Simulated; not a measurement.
# Ba2Y2Ag2Te6, PBE: a self-consistent calculation at fixed positions

Program: an electronic-structure code (development build), plane waves with its own PAW datasets. The cell is strained, with displaced atoms. It was generated, and needn't be a real material.

## Input

Lengths are in Å, energies in eV and positions fractional. Keys for the starting density, mixing and convergence are left out.

```yaml
crystal:
  lattice:
    - [4.418051, -0.001148, -0.001964]
    - [2.21093, -7.373587, 0.006941]
    - [0.004974, 0.012092, -11.219834]
  atoms:
    - { symbol: Ba, position: [0.79039, 0.452186, 0.742692] }
    - { symbol: Ba, position: [0.222802, 0.524814, 0.262683] }
    - { symbol: "Y", position: [0.955123, 0.952326, 0.997316] }
    - { symbol: "Y", position: [0.038112, 0.001704, 0.478966] }
    - { symbol: Ag, position: [0.480271, 0.071154, 0.750864] }
    - { symbol: Ag, position: [0.524604, 0.946254, 0.235136] }
    - { symbol: Te, position: [0.398018, 0.2801, 0.944998] }
    - { symbol: Te, position: [0.641857, 0.723754, 0.438335] }
    - { symbol: Te, position: [0.602688, 0.7075, 0.087727] }
    - { symbol: Te, position: [0.400895, 0.263944, 0.534057] }
    - { symbol: Te, position: [0.112983, 0.796082, 0.741687] }
    - { symbol: Te, position: [0.999911, 0.16997, 0.239712] }
kpoints:
  mp_grid: { grid: [4, 3, 2], shift: [0.0, 0.5, 0.5] }
magnetization:
  spin_polarized: false
scf:
  occupations: { method: fermi_dirac, width: 0.0145 }
  lower_state_search: "off"
hamiltonian:
  pseudopotentials: { kind: paw }
  xc: pbe
basis:
  ecutwfc: 420
```

## Result

- Free energy: -76670.3228 eV per cell, -6389.1936 eV per atom (its zero depends on the PAW datasets)
- Energy extrapolated to zero smearing: -76670.3228 eV per cell
- Valence electrons: 176
- k-points at the start of the run: 12
- Spin: not polarised

Electrons near each atom are the smooth valence density's integral over a sphere (radii in Å: Ba 1.40, Y 1.40, Ag 1.40, Te 1.40). The spheres may overlap, only waves up to 11 Å⁻¹ are summed, and the values aren't ionic charges.

| Atom | Electrons |
|---|---|
| Ba 1 | 7.38 |
| Ba 2 | 7.43 |
| Y 3 | 8.78 |
| Y 4 | 8.85 |
| Ag 5 | 18.06 |
| Ag 6 | 18.39 |
| Te 7 | 14.21 |
| Te 8 | 14.27 |
| Te 9 | 14.39 |
| Te 10 | 14.25 |
| Te 11 | 14.19 |
| Te 12 | 14.34 |

Long-wave Fourier components of the smooth valence density, as its integral over the cell times exp(-iG·r), in electrons:

| h k l | d, Å | Re | Im |
|---|---|---|---|
| 0 0 1 | 11.220 | -0.75 | -6.42 |
| 0 1 0 | 7.373 | 36.1 | 0.53 |
| 0 1 -1 | 6.168 | -10.5 | 3.56 |
| 0 1 1 | 6.156 | 10.7 | -1.43 |
| 0 0 2 | 5.610 | -18.7 | -2.64 |
| 0 1 -2 | 4.469 | -23.4 | -1.45 |
| 0 1 2 | 4.460 | -12.9 | -4.41 |
| 1 1 0 | 4.233 | -24.4 | 1.22 |
| 1 0 0 | 4.232 | -29.6 | -4.77 |
| 1 0 1 | 3.961 | 10.3 | 1.11 |
| 1 1 1 | 3.961 | -26.4 | 9.27 |
| 1 1 -1 | 3.960 | 30.5 | -3.35 |
| 1 0 -1 | 3.957 | -14.3 | 2.86 |
| 0 0 3 | 3.740 | -11.0 | -8.04 |

This state isn't known to be the ground state.
